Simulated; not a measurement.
# Sc3Zn2As4, a composed functional: a self-consistent calculation at fixed positions

Program: an electronic-structure code (development build), plane waves with its own PAW datasets. The cell is a known structure type with other elements put in, at an estimated volume. It was generated, and needn't be a real material.

## Input

Lengths are in Å, energies in eV and positions fractional. Keys for the starting density, mixing and convergence are left out.

```yaml
crystal:
  lattice:
    - [0.0, 4.074224, 0.0]
    - [7.662499, -2.037112, 0.0]
    - [2.573034, 0.0, -6.018721]
  atoms:
    - { symbol: Sc, position: [0.1437, 0.2874, 0.41856] }
    - { symbol: Sc, position: [0.8563, 0.7126, 0.58144] }
    - { symbol: Sc, position: [0.0, 0.0, 0.0] }
    - { symbol: Zn, position: [0.32838, 0.65676, 0.96341] }
    - { symbol: Zn, position: [0.67162, 0.34324, 0.03659] }
    - { symbol: As, position: [0.20638, 0.41276, 0.83267] }
    - { symbol: As, position: [0.79362, 0.58724, 0.16733] }
    - { symbol: As, position: [0.48895, 0.9779, 0.67972] }
    - { symbol: As, position: [0.51105, 0.0221, 0.32028] }
kpoints:
  mp_grid: { grid: [3, 2, 2], shift: [0, 0, 0] }
magnetization:
  spin_polarized: false
scf:
  occupations: { method: fermi_dirac }
hamiltonian:
  pseudopotentials: { kind: paw }
  xc:
    exchange: pbe
    correlation: pbe
    exx: { coeff: 0.299, omega: 0.225 }
basis:
  ecutwfc: 420
```

## Result

The hybrid ran on the mesh above. Its free energy and density were then corrected to a 5×3×3 mesh, by adding the change that a PBE run showed between the two meshes.

- Free energy: -32480.1559 eV per cell, -3608.9062 eV per atom (its zero depends on the PAW datasets)
- Valence electrons: 117
- k-points at the start of the run: 8
- Spin: not polarised

Electrons near each atom are the smooth valence density's integral over a sphere (radii in Å: Sc 1.40, Zn 1.40, As 1.40). The spheres may overlap, only waves up to 11 Å⁻¹ are summed, and the values aren't ionic charges.

| Atom | Electrons |
|---|---|
| Sc 1 | 9.23 |
| Sc 2 | 9.23 |
| Sc 3 | 9.29 |
| Zn 4 | 11.70 |
| Zn 5 | 11.70 |
| As 6 | 14.33 |
| As 7 | 14.33 |
| As 8 | 14.33 |
| As 9 | 14.33 |

Long-wave Fourier components of the smooth valence density, as its integral over the cell times exp(-iG·r), in electrons:

| h k l | d, Å | Re | Im |
|---|---|---|---|
| 0 1 0 | 7.046 | -3.35 | 0.00 |
| 0 0 1 | 6.019 | 16.1 | 0.00 |
| 0 1 1 | 5.851 | -25.2 | 0.00 |
| 1 0 0 | 3.914 | -9.09 | 0.00 |
| 1 -1 0 | 3.914 | -9.09 | 0.00 |
| 0 1 -1 | 3.884 | -16.4 | 0.00 |
| 0 2 1 | 3.750 | -8.75 | 0.00 |
| 0 2 0 | 3.523 | 18.9 | 0.00 |
| 1 0 1 | 3.458 | 21.5 | 0.00 |
| 1 -1 -1 | 3.458 | 21.5 | 0.00 |
| 0 1 2 | 3.271 | 8.30 | 0.00 |
| 1 0 -1 | 3.129 | -14.1 | 0.00 |
| 1 -1 1 | 3.129 | -14.1 | 0.00 |
| 1 1 1 | 3.081 | 22.7 | 0.00 |

This state isn't known to be the ground state.
